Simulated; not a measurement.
# Sb2Y6, HSE06: a self-consistent calculation at fixed positions

Program: an electronic-structure code (development build), plane waves with its own PAW datasets. The cell is a known structure type with other elements put in, then strained and with its atoms displaced. It was generated, and needn't be a real material.

## Input

Lengths are in Å, energies in eV and positions fractional. Keys for the starting density, mixing and convergence are left out.

```yaml
crystal:
  lattice:
    - [5.94294, 0.060436, 0.021884]
    - [0.060436, 6.091597, 0.038979]
    - [0.021884, 0.038979, 5.990108]
  atoms:
    - { symbol: Sb, position: [0.998987, 0.993546, 0.991278] }
    - { symbol: Sb, position: [0.501749, 0.503306, 0.477587] }
    - { symbol: "Y", position: [0.267364, 0.006953, 0.512436] }
    - { symbol: "Y", position: [0.493134, 0.747854, 0.993915] }
    - { symbol: "Y", position: [0.747348, 0.005638, 0.499281] }
    - { symbol: "Y", position: [0.480345, 0.249415, 0.004474] }
    - { symbol: "Y", position: [0.99031, 0.502014, 0.757594] }
    - { symbol: "Y", position: [0.000522, 0.51119, 0.244802] }
kpoints:
  mp_grid: { grid: [2, 2, 2], shift: [0, 0, 0] }
magnetization:
  spin_polarized: false
scf:
  occupations: { method: methfessel_paxton, width: 0.0678 }
hamiltonian:
  pseudopotentials: { kind: paw }
  xc: hse06
basis:
  ecutwfc: 420
```

## Result

The hybrid ran on the mesh above. Its free energy and density were then corrected to a 3×3×3 mesh, by adding the change that a PBE run showed between the two meshes.

- Free energy: -36087.4924 eV per cell, -4510.9365 eV per atom (its zero depends on the PAW datasets)
- Valence electrons: 96
- k-points at the start of the run: 8
- Spin: not polarised

Electrons near each atom are the smooth valence density's integral over a sphere (radii in Å: Sb 1.40, Y 1.40). The spheres may overlap, only waves up to 11 Å⁻¹ are summed, and the values aren't ionic charges.

| Atom | Electrons |
|---|---|
| Sb 1 | 13.18 |
| Sb 2 | 13.18 |
| Y 3 | 8.95 |
| Y 4 | 8.94 |
| Y 5 | 8.94 |
| Y 6 | 8.94 |
| Y 7 | 8.93 |
| Y 8 | 8.94 |

Long-wave Fourier components of the smooth valence density, as its integral over the cell times exp(-iG·r), in electrons:

| h k l | d, Å | Re | Im |
|---|---|---|---|
| 0 1 0 | 6.090 | -0.08 | 0.84 |
| 0 0 1 | 5.990 | 0.88 | -0.37 |
| 1 0 0 | 5.942 | -1.08 | -0.69 |
| 0 1 1 | 4.298 | 7.11 | 3.59 |
| 1 1 0 | 4.296 | 6.43 | 0.41 |
| 0 1 -1 | 4.243 | 7.14 | -1.91 |
| 1 0 1 | 4.234 | 9.43 | 0.75 |
| 1 -1 0 | 4.211 | 7.69 | -1.24 |
| 1 0 -1 | 4.203 | 9.15 | -3.34 |
| 1 1 1 | 3.515 | 1.53 | -0.25 |
| 1 1 -1 | 3.468 | -1.58 | 1.58 |
| 1 -1 -1 | 3.451 | 0.69 | 0.47 |
| 1 -1 1 | 3.439 | 0.98 | -1.34 |
| 0 2 0 | 3.045 | 29.1 | -1.56 |

This state isn't known to be the ground state.
